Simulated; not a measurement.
# CuO5H4, B3LYP: a self-consistent calculation at fixed positions

Program: an electronic-structure code (development build), plane waves with its own PAW datasets. The system is an isolated atom, molecule or cluster in a periodic box.

## Input

Lengths are in Å, energies in eV and positions fractional. Keys for the starting density, mixing and convergence are left out.

```yaml
crystal:
  lattice:
    - [13.702749, 0.0, 0.0]
    - [0.0, 13.702749, 0.0]
    - [0.0, 0.0, 13.702749]
  atoms:
    - { symbol: Cu, position: [0.5, 0.5, 0.5], spin: 1 }
    - { symbol: O, position: [0.63122316, 0.5, 0.5] }
    - { symbol: O, position: [0.425686038, 0.628715559, 0.5] }
    - { symbol: H, position: [0.410725535, 0.654627909, 0.564220692] }
    - { symbol: O, position: [0.425686038, 0.371284441, 0.5] }
    - { symbol: H, position: [0.410725535, 0.345372091, 0.564220692] }
    - { symbol: O, position: [0.5, 0.5, 0.648627925] }
    - { symbol: H, position: [0.5, 0.564220692, 0.678548929] }
    - { symbol: O, position: [0.5, 0.5, 0.351372075] }
    - { symbol: H, position: [0.5, 0.564220692, 0.321451071] }
kpoints:
  mp_grid: { grid: [1, 1, 1], shift: [0, 0, 0] }
magnetization:
  spin_polarized: true
scf:
  occupations: { method: fermi_dirac }
hamiltonian:
  pseudopotentials: { kind: paw }
  xc: b3lyp
total_charge: 1
basis:
  ecutwfc: 420
```

## Result

- Free energy: -9523.2392 eV per cell, -952.3239 eV per atom (its zero depends on the PAW datasets)
- Energy extrapolated to zero smearing: -9523.2389 eV per cell
- Valence electrons: 52
- k-points at the start of the run: 1
- Spin: collinear
- Total spin moment of the cell: about 6.0 μB

Electrons near each atom are the smooth valence density's integral over a sphere (radii in Å: Cu 1.40, O 0.95, H 0.66). The spheres may overlap, only waves up to 11 Å⁻¹ are summed, and the values aren't ionic charges. The spin moments are the program's own, from other spheres that don't overlap.

| Atom | Electrons | Spin moment, μB |
|---|---|---|
| Cu 1 | 19.02 | 0.88 |
| O 2 | 5.18 | 1.43 |
| O 3 | 5.57 | 0.30 |
| H 4 | 1.02 | -0.01 |
| O 5 | 5.54 | 0.33 |
| H 6 | 1.02 | -0.01 |
| O 7 | 5.65 | 0.23 |
| H 8 | 1.04 | 0.00 |
| O 9 | 5.53 | 0.34 |
| H 10 | 1.02 | -0.01 |

Long-wave Fourier components of the smooth valence density, as its integral over the cell times exp(-iG·r), in electrons:

| h k l | d, Å | Re | Im |
|---|---|---|---|
| 0 0 1 | 13.703 | -45.3 | 0.73 |
| 0 1 0 | 13.703 | -46.7 | 0.56 |
| 1 0 0 | 13.703 | -47.8 | -1.86 |
| 0 1 1 | 9.689 | 40.3 | -0.83 |
| 0 1 -1 | 9.689 | 40.4 | 0.23 |
| 1 0 1 | 9.689 | 41.5 | 1.15 |
| 1 0 -1 | 9.689 | 41.1 | 2.41 |
| 1 1 0 | 9.689 | 43.2 | -0.69 |
| 1 -1 0 | 9.689 | 43.1 | 0.41 |
| 1 1 1 | 7.911 | -37.1 | 0.93 |
| 1 1 -1 | 7.911 | -36.8 | -0.01 |
| 1 -1 1 | 7.911 | -37.1 | 0.33 |
| 1 -1 -1 | 7.911 | -36.8 | -0.58 |
| 0 0 2 | 6.851 | 31.3 | -1.12 |

This state isn't known to be the ground state.
